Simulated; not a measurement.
# Ba8O7C, PBE: a self-consistent calculation at fixed positions

Program: an electronic-structure code (development build), plane waves with its own PAW datasets. The cell is a crystal's, with a point defect. It was generated, and needn't be a real material.

## Input

Lengths are in Å, energies in eV and positions fractional. Keys for the starting density, mixing and convergence are left out.

```yaml
crystal:
  lattice:
    - [0.0, 5.60161376, 5.60161376]
    - [5.60161376, 0.0, 5.60161376]
    - [5.60161376, 5.60161376, 0.0]
  atoms:
    - { symbol: Ba, position: [0.0, 0.0, 0.0] }
    - { symbol: Ba, position: [0.0, 0.0, 0.5] }
    - { symbol: Ba, position: [0.0, 0.5, 0.0] }
    - { symbol: Ba, position: [0.0, 0.5, 0.5] }
    - { symbol: Ba, position: [0.5, 0.0, 0.0] }
    - { symbol: Ba, position: [0.5, 0.0, 0.5] }
    - { symbol: Ba, position: [0.5, 0.5, 0.0] }
    - { symbol: Ba, position: [0.5, 0.5, 0.5] }
    - { symbol: O, position: [0.25, 0.25, 0.25] }
    - { symbol: O, position: [0.25, 0.25, 0.75] }
    - { symbol: O, position: [0.25, 0.75, 0.25] }
    - { symbol: O, position: [0.25, 0.75, 0.75] }
    - { symbol: O, position: [0.75, 0.25, 0.25] }
    - { symbol: O, position: [0.75, 0.25, 0.75] }
    - { symbol: O, position: [0.75, 0.75, 0.25] }
    - { symbol: C, position: [0.75, 0.75, 0.75], spin: 2.0 }
kpoints:
  mp_grid: { grid: [3, 3, 3], shift: [0.0, 0.0, 0.0] }
magnetization:
  spin_polarized: true
scf:
  occupations: { method: fermi_dirac }
hamiltonian:
  pseudopotentials: { kind: paw }
  xc: pbe
basis:
  ecutwfc: 420
```

## Result

- Free energy: -51833.9362 eV per cell, -3239.6210 eV per atom (its zero depends on the PAW datasets)
- Energy extrapolated to zero smearing: -51833.8573 eV per cell
- Valence electrons: 126
- k-points at the start of the run: 4
- Spin: collinear
- Total spin moment of the cell: about 2.0 μB

Electrons near each atom are the smooth valence density's integral over a sphere (radii in Å: Ba 1.40, O 0.95, C 1.06). The spheres may overlap, only waves up to 11 Å⁻¹ are summed, and the values aren't ionic charges. The spin moments are the program's own, from other spheres that don't overlap.

| Atom | Electrons | Spin moment, μB |
|---|---|---|
| Ba 1 | 7.41 | 0.00 |
| Ba 2 | 7.42 | 0.03 |
| Ba 3 | 7.42 | 0.03 |
| Ba 4 | 7.42 | 0.03 |
| Ba 5 | 7.42 | 0.03 |
| Ba 6 | 7.42 | 0.03 |
| Ba 7 | 7.42 | 0.03 |
| Ba 8 | 7.41 | 0.00 |
| O 9 | 5.55 | 0.13 |
| O 10 | 5.56 | 0.00 |
| O 11 | 5.56 | 0.00 |
| O 12 | 5.56 | 0.00 |
| O 13 | 5.56 | 0.00 |
| O 14 | 5.56 | 0.00 |
| O 15 | 5.56 | 0.00 |
| C 16 | 3.44 | 1.29 |

Long-wave Fourier components of the smooth valence density, as its integral over the cell times exp(-iG·r), in electrons:

| h k l | d, Å | Re | Im |
|---|---|---|---|
| 0 1 0 | 6.468 | 0.00 | -2.10 |
| 1 0 0 | 6.468 | 0.00 | -2.10 |
| 1 1 1 | 6.468 | 0.00 | 2.10 |
| 0 0 1 | 6.468 | 0.00 | -2.10 |
| 0 1 1 | 5.602 | 2.16 | 0.00 |
| 1 0 1 | 5.602 | 2.16 | 0.00 |
| 1 1 0 | 5.602 | 2.16 | 0.00 |
| 1 1 2 | 3.961 | -2.23 | 0.00 |
| 1 2 1 | 3.961 | -2.23 | 0.00 |
| 1 -1 0 | 3.961 | -2.23 | 0.00 |
| 2 1 1 | 3.961 | -2.23 | 0.00 |
| 0 1 -1 | 3.961 | -2.23 | 0.00 |
| 1 0 -1 | 3.961 | -2.23 | 0.00 |
| 1 2 2 | 3.378 | 0.00 | -2.20 |

This state isn't known to be the ground state.
